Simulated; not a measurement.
# Mn2, PBE: a self-consistent calculation at fixed positions

Program: an electronic-structure code (development build), plane waves with its own PAW datasets. The cell is a known structure type with other elements put in, at an estimated volume. It was generated, and needn't be a real material.

## Input

Lengths are in Å, energies in eV and positions fractional. Keys for the starting density, mixing and convergence are left out.

```yaml
crystal:
  lattice:
    - [3.71105132, 1.85552566, 1.85552566]
    - [1.85552566, 3.71105132, 1.85552566]
    - [1.85552566, 1.85552566, 3.71105132]
  atoms:
    - { symbol: Mn, position: [0.0, 0.0, 0.0], spin: 3.54, spin_axis: [0.0, 0.0, 1.0] }
    - { symbol: Mn, position: [0.5, 0.5, 0.5], spin: 3.54, spin_axis: [0.97116, 0.0, -0.23843] }
kpoints:
  mp_grid: { grid: [8, 8, 8], shift: [0.0, 0.0, 0.0] }
magnetization:
  noncollinear: true
  spin_orbit: false
scf:
  occupations: { method: fermi_dirac }
hamiltonian:
  pseudopotentials: { kind: paw }
  xc: pbe
basis:
  ecutwfc: 420
```

## Result

The moments were held by a constraint that the input above leaves out: spin_locking {"lock_directions": true}.

- Free energy: -7797.1863 eV per cell, -3898.5931 eV per atom (its zero depends on the PAW datasets)
- Energy extrapolated to zero smearing: -7797.1298 eV per cell
- Valence electrons: 30
- k-points at the start of the run: 65
- Spin: spinor wavefunctions
- Total spin moment of the cell: about (1.6, 0.0, 1.3) μB

Electrons near each atom are the smooth valence density's integral over a sphere (radii in Å: Mn 1.40). The spheres may overlap, only waves up to 11 Å⁻¹ are summed, and the values aren't ionic charges. The spin moments are the program's own, under a smooth weight round each atom that overlaps its neighbours', so an atom can show some of a neighbour's spin and they needn't add up to the total.

| Atom | Electrons | Spin moment (x, y, z), μB |
|---|---|---|
| Mn 1 | 14.68 | 0.02, 0.00, 1.59 |
| Mn 2 | 14.68 | 1.55, 0.00, -0.36 |

Long-wave Fourier components of the smooth valence density, as its integral over the cell times exp(-iG·r), in electrons:

| h k l | d, Å | Re | Im |
|---|---|---|---|
| 0 1 1 | 2.143 | 15.9 | 0.00 |
| 1 0 1 | 2.143 | 15.9 | 0.00 |
| 1 1 0 | 2.143 | 15.9 | 0.00 |
| 2 2 2 | 2.143 | 15.9 | 0.00 |
| 1 1 2 | 1.855 | 13.7 | 0.00 |
| 1 2 1 | 1.855 | 13.7 | 0.00 |
| 2 1 1 | 1.855 | 13.7 | 0.00 |
| 0 1 -1 | 1.312 | 8.24 | 0.00 |
| 1 0 -1 | 1.312 | 8.24 | 0.00 |
| 2 3 3 | 1.312 | 8.26 | 0.00 |
| 3 2 3 | 1.312 | 8.26 | 0.00 |
| 1 -1 0 | 1.312 | 8.24 | 0.00 |
| 3 3 2 | 1.312 | 8.26 | 0.00 |
| 1 2 3 | 1.119 | 5.69 | 0.00 |
